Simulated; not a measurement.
# CCsSe6Y2Zn2, r2SCAN: a self-consistent calculation at fixed positions

Program: an electronic-structure code (development build), plane waves with its own PAW datasets. The cell is a crystal's, with a point defect. It was generated, and needn't be a real material.

## Input

Lengths are in Å, energies in eV and positions fractional. Keys for the starting density, mixing and convergence are left out.

```yaml
crystal:
  lattice:
    - [3.895602, 0.015647, -0.025089]
    - [1.917923, -7.528316, -0.079117]
    - [0.066214, -0.092008, -10.373134]
  atoms:
    - { symbol: C, position: [0.741216, 0.511822, 0.750099] }
    - { symbol: Cs, position: [0.190917, 0.494518, 0.278168] }
    - { symbol: Se, position: [0.385497, 0.242391, 0.97747] }
    - { symbol: Se, position: [0.581009, 0.742863, 0.478799] }
    - { symbol: Se, position: [0.656678, 0.737064, 0.050136] }
    - { symbol: Se, position: [0.399813, 0.226649, 0.559974] }
    - { symbol: "Y", position: [0.939758, 0.976431, 0.985053] }
    - { symbol: "Y", position: [0.96717, 0.036149, 0.491193] }
    - { symbol: Se, position: [0.079074, 0.895349, 0.703987] }
    - { symbol: Se, position: [0.970785, 0.104357, 0.253682] }
    - { symbol: Zn, position: [0.456333, 0.106827, 0.74987] }
    - { symbol: Zn, position: [0.543555, 0.965095, 0.246663] }
kpoints:
  mp_grid: { grid: [5, 3, 2], shift: [0.0, 0.0, 0.5] }
magnetization:
  spin_polarized: false
scf:
  occupations: { method: gaussian, width: 0.1054 }
  lower_state_search: "off"
hamiltonian:
  pseudopotentials: { kind: paw }
  xc: r2scan
basis:
  ecutwfc: 500
```

## Result

- Free energy: -53179.7177 eV per cell, -4431.6431 eV per atom (its zero depends on the PAW datasets)
- Energy extrapolated to zero smearing: -53179.6897 eV per cell
- Valence electrons: 155
- k-points at the start of the run: 15
- Spin: not polarised

Electrons near each atom are the smooth valence density's integral over a sphere (radii in Å: C 1.06, Cs 1.40, Se 1.40, Y 1.40, Zn 1.40). The spheres may overlap, only waves up to 11 Å⁻¹ are summed, and the values aren't ionic charges.

| Atom | Electrons |
|---|---|
| C 1 | 2.78 |
| Cs 2 | 6.71 |
| Se 3 | 15.09 |
| Se 4 | 14.95 |
| Se 5 | 15.18 |
| Se 6 | 15.49 |
| Y 7 | 9.01 |
| Y 8 | 9.33 |
| Se 9 | 15.22 |
| Se 10 | 15.53 |
| Zn 11 | 11.54 |
| Zn 12 | 11.59 |

Long-wave Fourier components of the smooth valence density, as its integral over the cell times exp(-iG·r), in electrons:

| h k l | d, Å | Re | Im |
|---|---|---|---|
| 0 0 1 | 10.371 | -5.65 | -3.27 |
| 0 1 0 | 7.535 | 51.9 | -4.99 |
| 0 1 1 | 6.148 | 0.96 | 1.69 |
| 0 1 -1 | 6.045 | -8.66 | -2.83 |
| 0 0 2 | 5.186 | 9.50 | -13.1 |
| 0 1 2 | 4.308 | -10.1 | -0.22 |
| 0 1 -2 | 4.237 | -17.9 | 11.6 |
| 1 0 0 | 3.779 | -18.0 | -0.42 |
| 0 2 0 | 3.768 | -12.8 | -14.2 |
| 1 1 0 | 3.764 | -16.8 | 4.14 |
| 0 2 1 | 3.562 | -10.9 | -5.30 |
| 1 0 1 | 3.560 | 14.1 | 1.38 |
| 1 1 1 | 3.558 | -21.4 | 8.70 |
| 1 0 -1 | 3.541 | -14.0 | 10.3 |

This state isn't known to be the ground state.
